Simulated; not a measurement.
# Co2Cr4, a composed functional: a self-consistent calculation at fixed positions

Program: an electronic-structure code (development build), plane waves with its own PAW datasets. The cell matches entry 1538331 of the Crystallography Open Database, at 1.006 times its volume per atom.

## Input

Lengths are in Å, energies in eV and positions fractional. Keys for the starting density, mixing and convergence are left out.

```yaml
crystal:
  lattice:
    - [0.0, 4.175561, 4.175561]
    - [4.175561, 0.0, 4.175561]
    - [4.175561, 4.175561, 0.0]
  atoms:
    - { symbol: Co, position: [0.0, 0.0, 0.0], spin: 3.0 }
    - { symbol: Co, position: [0.25, 0.25, 0.25], spin: 3.0 }
    - { symbol: Cr, position: [0.625, 0.625, 0.625], spin: 3.0 }
    - { symbol: Cr, position: [0.125, 0.625, 0.625], spin: 3.0 }
    - { symbol: Cr, position: [0.625, 0.625, 0.125], spin: 3.0 }
    - { symbol: Cr, position: [0.625, 0.125, 0.625], spin: 3.0 }
kpoints:
  mp_grid: { grid: [2, 2, 2], shift: [0, 0, 0] }
magnetization:
  spin_polarized: true
scf:
  occupations: { method: fermi_dirac }
hamiltonian:
  pseudopotentials: { kind: paw }
  xc:
    exchange: pbe
    correlation: pbe
    exx: [{ coeff: 0.357, omega: 0.639 }, { coeff: 0.052 }]
basis:
  ecutwfc: 420
```

## Result

The hybrid ran on the mesh above. Its free energy and density were then corrected to a 4×4×4 mesh, by adding the change that a PBE run showed between the two meshes.

- Free energy: -23749.5856 eV per cell, -3958.2643 eV per atom (its zero depends on the PAW datasets)
- Valence electrons: 90
- Spin: collinear
- Total spin moment of the cell: about 0.0 μB

Electrons near each atom are the smooth valence density's integral over a sphere (radii in Å: Co 1.39, Cr 1.40). The spheres may overlap, only waves up to 11 Å⁻¹ are summed, and the values aren't ionic charges. The spin moments are the program's own, from other spheres that don't overlap.

| Atom | Electrons | Spin moment, μB |
|---|---|---|
| Co 1 | 15.76 | 2.12 |
| Co 2 | 15.76 | -2.12 |
| Cr 3 | 12.83 | -4.18 |
| Cr 4 | 12.83 | -4.17 |
| Cr 5 | 12.83 | 4.17 |
| Cr 6 | 12.83 | 4.18 |

Long-wave Fourier components of the smooth valence density, as its integral over the cell times exp(-iG·r), in electrons:

| h k l | d, Å | Re | Im |
|---|---|---|---|
| 0 0 1 | 4.822 | -1.72 | 1.72 |
| 0 1 0 | 4.822 | -1.73 | 1.71 |
| 1 0 0 | 4.822 | -1.72 | 1.72 |
| 1 1 1 | 4.822 | -1.71 | -1.73 |
| 0 1 -1 | 2.953 | 25.0 | -0.01 |
| 1 0 -1 | 2.953 | 25.0 | 0.00 |
| 1 1 2 | 2.953 | 25.0 | 0.00 |
| 1 2 1 | 2.953 | 25.0 | -0.01 |
| 1 -1 0 | 2.953 | 25.0 | 0.00 |
| 2 1 1 | 2.953 | 25.0 | -0.01 |
| 1 1 -1 | 2.518 | 23.1 | -23.2 |
| 1 2 0 | 2.518 | 23.1 | 23.1 |
| 1 2 2 | 2.518 | 23.1 | -23.1 |
| 2 1 0 | 2.518 | 23.2 | 23.1 |

This state isn't known to be the ground state.
